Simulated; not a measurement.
# Mo2S3, r2SCAN with spin-orbit coupling: a self-consistent calculation at fixed positions

Program: an electronic-structure code (development build), plane waves with its own PAW datasets. The cell is a crystal's, with a point defect. It was generated, and needn't be a real material.

## Input

Lengths are in Å, energies in eV and positions fractional. Keys for the starting density, mixing and convergence are left out.

```yaml
crystal:
  lattice:
    - [3.101642, 0.026489, -0.012447]
    - [-1.527881, 2.628826, -0.047547]
    - [-0.048412, -0.241499, 11.844679]
  atoms:
    - { symbol: Mo, position: [0.337716, 0.663641, 0.249293] }
    - { symbol: Mo, position: [0.655631, 0.321876, 0.748488] }
    - { symbol: S, position: [0.653992, 0.316968, 0.127831] }
    - { symbol: S, position: [0.327119, 0.695103, 0.8767] }
    - { symbol: S, position: [0.651056, 0.354052, 0.375265] }
kpoints:
  mp_grid: { grid: [7, 7, 2], shift: [0.0, 0.5, 0.0] }
magnetization:
  noncollinear: true
  spin_orbit: true
scf:
  occupations: { method: fermi_dirac }
hamiltonian:
  pseudopotentials: { kind: paw_fr }
  xc: r2scan
basis:
  ecutwfc: 500
```

## Result

- Free energy: -12642.2426 eV per cell, -2528.4485 eV per atom (its zero depends on the PAW datasets)
- Energy extrapolated to zero smearing: -12642.2254 eV per cell
- Valence electrons: 46
- k-points at the start of the run: 50
- Spin: spinor wavefunctions, with every site's spin moment under 0.01 μB

Electrons near each atom are the smooth valence density's integral over a sphere (radii in Å: Mo 1.40, S 1.32). The spheres may overlap, only waves up to 11 Å⁻¹ are summed, and the values aren't ionic charges.

| Atom | Electrons |
|---|---|
| Mo 1 | 13.43 |
| Mo 2 | 12.71 |
| S 3 | 5.77 |
| S 4 | 5.61 |
| S 5 | 5.69 |

Long-wave Fourier components of the smooth valence density, as its integral over the cell times exp(-iG·r), in electrons:

| h k l | d, Å | Re | Im |
|---|---|---|---|
| 0 0 1 | 11.837 | 3.93 | -4.10 |
| 0 0 2 | 5.918 | -23.6 | 4.56 |
| 0 0 3 | 3.946 | -2.61 | -2.46 |
| 0 0 4 | 2.959 | 7.79 | 0.61 |
| 1 0 0 | 2.694 | -10.8 | 1.35 |
| 1 -1 0 | 2.655 | -9.52 | -1.96 |
| 1 0 -1 | 2.643 | 6.76 | -2.19 |
| 0 1 0 | 2.640 | -9.15 | -1.73 |
| 1 0 1 | 2.612 | -8.06 | -0.39 |
| 0 1 -1 | 2.599 | -7.87 | -0.39 |
| 1 -1 1 | 2.598 | 6.46 | 1.21 |
| 1 -1 -1 | 2.583 | -9.01 | 1.16 |
| 0 1 1 | 2.555 | 7.32 | 2.63 |
| 1 0 -2 | 2.478 | 5.14 | 0.92 |

This state isn't known to be the ground state.
